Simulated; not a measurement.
# Nd2Ir2SiC, a composed functional: a self-consistent calculation at fixed positions

Program: an electronic-structure code (development build), plane waves with its own PAW datasets. The cell is a known structure type with other elements put in, at an estimated volume. It was generated, and needn't be a real material.

## Input

Lengths are in Å, energies in eV and positions fractional. Keys for the starting density, mixing and convergence are left out.

```yaml
crystal:
  lattice:
    - [-2.030541, 3.110638, 4.544471]
    - [4.061082, 0.0, 0.0]
    - [2.030541, 3.110638, -4.544471]
  atoms:
    - { symbol: Nd, position: [0.30941, 0.80941, 0.69059] }
    - { symbol: Nd, position: [0.69059, 0.19059, 0.30941] }
    - { symbol: Ir, position: [0.7949, 0.5, 0.7949] }
    - { symbol: Ir, position: [0.2051, 0.5, 0.2051] }
    - { symbol: Si, position: [0.0, 0.0, 0.0] }
    - { symbol: C, position: [0.5, 0.5, 0.5] }
kpoints:
  mp_grid: { grid: [4, 5, 4], shift: [0.5, 0.0, 0.5] }
magnetization:
  spin_polarized: false
scf:
  occupations: { method: fermi_dirac }
  lower_state_search: "off"
hamiltonian:
  pseudopotentials: { kind: paw }
  xc: { exchange: rpw86, correlation: lyp }
basis:
  ecutwfc: 420
```

## Result

- Free energy: -39667.9379 eV per cell, -6611.3230 eV per atom (its zero depends on the PAW datasets)
- Energy extrapolated to zero smearing: -39667.4956 eV per cell
- Valence electrons: 70
- k-points at the start of the run: 26
- Spin: not polarised

Electrons near each atom are the smooth valence density's integral over a sphere (radii in Å: Nd 1.40, Ir 1.40, Si 1.40, C 1.06). The spheres may overlap, only waves up to 11 Å⁻¹ are summed, and the values aren't ionic charges.

| Atom | Electrons |
|---|---|
| Nd 1 | 11.59 |
| Nd 2 | 11.59 |
| Ir 3 | 16.57 |
| Ir 4 | 16.57 |
| Si 5 | 3.93 |
| C 6 | 4.33 |

Long-wave Fourier components of the smooth valence density, as its integral over the cell times exp(-iG·r), in electrons:

| h k l | d, Å | Re | Im |
|---|---|---|---|
| 0 0 1 | 5.134 | -0.50 | 0.00 |
| 1 0 0 | 5.134 | -0.50 | 0.00 |
| 1 0 -1 | 4.545 | 18.1 | 0.00 |
| 0 1 0 | 3.708 | -18.8 | 0.00 |
| 1 -1 -1 | 3.708 | -18.8 | 0.00 |
| 0 1 1 | 3.401 | -17.2 | 0.00 |
| 1 -1 0 | 3.401 | -17.2 | 0.00 |
| 1 0 1 | 3.111 | -0.06 | 0.00 |
| 1 0 -2 | 2.724 | 14.0 | 0.00 |
| 2 0 -1 | 2.724 | 14.0 | 0.00 |
| 0 1 -1 | 2.723 | 6.55 | 0.00 |
| 1 1 0 | 2.723 | 6.55 | 0.00 |
| 1 -1 -2 | 2.723 | 6.55 | 0.00 |
| 2 -1 -1 | 2.723 | 6.55 | 0.00 |

This state isn't known to be the ground state.
